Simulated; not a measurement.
# Rb2TeBr6, PBE: a self-consistent calculation at fixed positions

Program: an electronic-structure code (development build), plane waves with its own PAW datasets. The cell is a known structure type with other elements put in, then strained and with its atoms displaced. It was generated, and needn't be a real material.

## Input

Lengths are in Å, energies in eV and positions fractional. Keys for the starting density, mixing and convergence are left out.

```yaml
crystal:
  lattice:
    - [-0.07411, 5.58856, 5.538837]
    - [5.490434, -0.024063, 5.48879]
    - [5.507531, 5.555609, -0.04116]
  atoms:
    - { symbol: Rb, position: [0.245594, 0.278613, 0.231571] }
    - { symbol: Rb, position: [0.738094, 0.789166, 0.76354] }
    - { symbol: Te, position: [0.985239, 0.996705, 0.003004] }
    - { symbol: Br, position: [0.728444, 0.287546, 0.255827] }
    - { symbol: Br, position: [0.216734, 0.801376, 0.212369] }
    - { symbol: Br, position: [0.243088, 0.753388, 0.789097] }
    - { symbol: Br, position: [0.772876, 0.26258, 0.746376] }
    - { symbol: Br, position: [0.223323, 0.270504, 0.750516] }
    - { symbol: Br, position: [0.754239, 0.816248, 0.201711] }
kpoints:
  mp_grid: { grid: [3, 3, 3], shift: [0.5, 0.0, 0.5] }
magnetization:
  spin_polarized: false
scf:
  occupations: { method: fermi_dirac, width: 0.0294 }
  lower_state_search: "off"
hamiltonian:
  pseudopotentials: { kind: paw }
  xc: pbe
total_charge: -1
basis:
  ecutwfc: 420
```

## Result

- Free energy: -30216.5534 eV per cell, -3357.3948 eV per atom (its zero depends on the PAW datasets)
- Energy extrapolated to zero smearing: -30216.5478 eV per cell
- Valence electrons: 77
- k-points at the start of the run: 14
- Spin: not polarised

Electrons near each atom are the smooth valence density's integral over a sphere (radii in Å: Rb 1.40, Te 1.40, Br 1.40). The spheres may overlap, only waves up to 11 Å⁻¹ are summed, and the values aren't ionic charges.

| Atom | Electrons |
|---|---|
| Rb 1 | 7.43 |
| Rb 2 | 7.43 |
| Te 3 | 14.34 |
| Br 4 | 6.07 |
| Br 5 | 6.19 |
| Br 6 | 6.17 |
| Br 7 | 6.13 |
| Br 8 | 6.09 |
| Br 9 | 6.31 |

Long-wave Fourier components of the smooth valence density, as its integral over the cell times exp(-iG·r), in electrons:

| h k l | d, Å | Re | Im |
|---|---|---|---|
| 1 0 0 | 6.471 | 16.0 | 1.35 |
| 0 0 1 | 6.420 | 19.4 | 0.15 |
| 0 1 0 | 6.393 | 15.8 | -0.74 |
| 1 1 1 | 6.356 | 15.4 | 1.07 |
| 1 0 1 | 5.584 | 11.0 | 0.22 |
| 0 1 1 | 5.535 | 11.2 | 3.48 |
| 1 1 0 | 5.534 | 11.3 | 3.51 |
| 1 -1 0 | 3.951 | 13.6 | 2.86 |
| 1 0 -1 | 3.946 | 14.0 | -0.44 |
| 2 1 1 | 3.933 | 14.0 | 0.17 |
| 0 1 -1 | 3.928 | 15.0 | 4.03 |
| 1 1 2 | 3.911 | 14.0 | 2.16 |
| 1 2 1 | 3.882 | 13.5 | 0.65 |
| 2 0 1 | 3.378 | 5.39 | 1.09 |

This state isn't known to be the ground state.
